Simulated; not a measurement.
# Cu2Bi4Pd8K2, r2SCAN: a self-consistent calculation at fixed positions

Program: an electronic-structure code (development build), plane waves with its own PAW datasets. The cell is a slab in vacuum. It was generated, and needn't be a real material.

## Input

Lengths are in Å, energies in eV and positions fractional. Keys for the starting density, mixing and convergence are left out.

```yaml
crystal:
  lattice:
    - [3.737406, 0.0, 0.0]
    - [1.550223, 14.605561, 0.0]
    - [0.0, 0.0, 21.67566769]
  atoms:
    - { symbol: Cu, position: [0.998175, 0.449756, 0.46344206] }
    - { symbol: Cu, position: [0.735192, 0.970948, 0.43512444] }
    - { symbol: Bi, position: [0.33621, 0.798225, 0.40252769] }
    - { symbol: Bi, position: [0.580142, 0.302576, 0.39214478] }
    - { symbol: Pd, position: [0.084608, 0.287454, 0.47827564] }
    - { symbol: Pd, position: [0.371357, 0.703436, 0.60785522] }
    - { symbol: Pd, position: [0.971068, 0.502349, 0.55735993] }
    - { symbol: Pd, position: [0.68136, 0.106837, 0.40399181] }
    - { symbol: Bi, position: [0.423105, 0.600066, 0.51677045] }
    - { symbol: Bi, position: [0.171013, 0.124794, 0.48404102] }
    - { symbol: Pd, position: [0.878216, 0.707455, 0.46134806] }
    - { symbol: Pd, position: [0.663343, 0.125253, 0.57471436] }
    - { symbol: K, position: [0.810119, 0.852843, 0.56657153] }
    - { symbol: K, position: [0.56628, 0.34488, 0.58342407] }
    - { symbol: Pd, position: [0.262213, 0.923832, 0.47406217] }
    - { symbol: Pd, position: [0.507409, 0.466573, 0.41289183] }
kpoints:
  mp_grid: { grid: [5, 2, 1], shift: [0.5, 0.5, 0.0] }
magnetization:
  spin_polarized: false
scf:
  occupations: { method: fermi_dirac, width: 0.0722 }
  lower_state_search: "off"
hamiltonian:
  pseudopotentials: { kind: paw }
  xc: r2scan
efield:
  axis: 3
  dipole_correction: true
  amplitude: -0.287
basis:
  ecutwfc: 500
```

## Result

- Free energy: -121866.3149 eV per cell, -7616.6447 eV per atom (its zero depends on the PAW datasets)
- Energy extrapolated to zero smearing: -121866.2503 eV per cell
- Valence electrons: 260
- k-points at the start of the run: 5
- Spin: not polarised

Electrons near each atom are the smooth valence density's integral over a sphere (radii in Å: Cu 1.40, Bi 1.40, Pd 1.40, K 1.40). The spheres may overlap, only waves up to 11 Å⁻¹ are summed, and the values aren't ionic charges.

| Atom | Electrons |
|---|---|
| Cu 1 | 19.49 |
| Cu 2 | 19.49 |
| Bi 3 | 13.02 |
| Bi 4 | 13.00 |
| Pd 5 | 17.63 |
| Pd 6 | 17.22 |
| Pd 7 | 17.64 |
| Pd 8 | 17.64 |
| Bi 9 | 13.17 |
| Bi 10 | 13.18 |
| Pd 11 | 17.43 |
| Pd 12 | 17.17 |
| K 13 | 7.93 |
| K 14 | 7.90 |
| Pd 15 | 17.83 |
| Pd 16 | 17.66 |

Long-wave Fourier components of the smooth valence density, as its integral over the cell times exp(-iG·r), in electrons:

| h k l | d, Å | Re | Im |
|---|---|---|---|
| 0 0 1 | 21.676 | -233 | -24.8 |
| 0 1 0 | 14.606 | -7.73 | -6.16 |
| 0 1 1 | 12.112 | -4.52 | -3.03 |
| 0 1 -1 | 12.112 | 19.0 | 14.6 |
| 0 0 2 | 10.838 | 165 | 42.5 |
| 0 1 2 | 8.703 | 10.5 | 10.5 |
| 0 1 -2 | 8.703 | -23.0 | -19.8 |
| 0 2 0 | 7.303 | 11.2 | -1.50 |
| 0 0 3 | 7.225 | -78.8 | -49.5 |
| 0 2 1 | 6.921 | 2.86 | -7.08 |
| 0 2 -1 | 6.921 | -30.6 | 9.13 |
| 0 1 3 | 6.476 | -6.88 | -14.7 |
| 0 1 -3 | 6.476 | 17.8 | 20.6 |
| 0 2 2 | 6.056 | -8.48 | 13.9 |

This state isn't known to be the ground state.
